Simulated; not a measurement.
# Ca2O6Sn2, PBE: a self-consistent calculation at fixed positions

Program: an electronic-structure code (development build), plane waves with its own PAW datasets. The cell is strained, with displaced atoms. It was generated, and needn't be a real material.

## Input

Lengths are in Å, energies in eV and positions fractional. Keys for the starting density, mixing and convergence are left out.

```yaml
crystal:
  lattice:
    - [0.011507, 3.98853, 3.964087]
    - [4.070419, -0.03401, 4.009604]
    - [4.024109, 3.987738, 0.012299]
  atoms:
    - { symbol: Ca, position: [0.996334, 0.007648, 0.004715] }
    - { symbol: O, position: [0.988649, 0.01421, 0.491105] }
    - { symbol: O, position: [0.487669, 0.519057, 0.996551] }
    - { symbol: O, position: [0.492615, 0.972837, 0.037108] }
    - { symbol: O, position: [0.00078, 0.482395, 0.539191] }
    - { symbol: O, position: [0.504451, 0.990084, 0.552137] }
    - { symbol: O, position: [0.005661, 0.514887, 0.993247] }
    - { symbol: Ca, position: [0.498063, 0.506545, 0.495678] }
    - { symbol: Sn, position: [0.24081, 0.252372, 0.237081] }
    - { symbol: Sn, position: [0.773748, 0.741447, 0.740062] }
kpoints:
  mp_grid: { grid: [4, 4, 4], shift: [0.5, 0.5, 0.5] }
magnetization:
  spin_polarized: false
scf:
  occupations: { method: fermi_dirac }
  lower_state_search: "off"
hamiltonian:
  pseudopotentials: { kind: paw }
  xc: pbe
basis:
  ecutwfc: 420
```

## Result

- Free energy: -19090.9233 eV per cell, -1909.0923 eV per atom (its zero depends on the PAW datasets)
- Energy extrapolated to zero smearing: -19090.9233 eV per cell
- Valence electrons: 84
- k-points at the start of the run: 32
- Spin: not polarised

Electrons near each atom are the smooth valence density's integral over a sphere (radii in Å: Ca 1.40, O 0.95, Sn 1.40). The spheres may overlap, only waves up to 11 Å⁻¹ are summed, and the values aren't ionic charges.

| Atom | Electrons |
|---|---|
| Ca 1 | 8.30 |
| O 2 | 5.81 |
| O 3 | 5.73 |
| O 4 | 5.74 |
| O 5 | 5.79 |
| O 6 | 5.76 |
| O 7 | 5.83 |
| Ca 8 | 8.30 |
| Sn 9 | 12.97 |
| Sn 10 | 13.55 |

Long-wave Fourier components of the smooth valence density, as its integral over the cell times exp(-iG·r), in electrons:

| h k l | d, Å | Re | Im |
|---|---|---|---|
| 0 1 0 | 4.678 | -0.71 | 1.28 |
| 1 1 1 | 4.625 | -1.85 | -2.59 |
| 1 0 0 | 4.607 | 2.08 | -0.39 |
| 0 0 1 | 4.606 | 0.49 | 1.48 |
| 0 1 1 | 4.041 | -16.3 | -1.12 |
| 1 0 1 | 4.005 | -16.3 | -0.97 |
| 1 1 0 | 3.980 | -16.2 | -1.36 |
| 1 -1 0 | 2.857 | 17.0 | 2.43 |
| 1 2 1 | 2.856 | 17.1 | -1.29 |
| 0 1 -1 | 2.835 | 17.0 | 2.17 |
| 1 1 2 | 2.833 | 18.3 | 7.45 |
| 1 0 -1 | 2.816 | 17.0 | -3.26 |
| 2 1 1 | 2.812 | 17.0 | 0.55 |
| 0 2 1 | 2.449 | 0.72 | 0.12 |

This state isn't known to be the ground state.
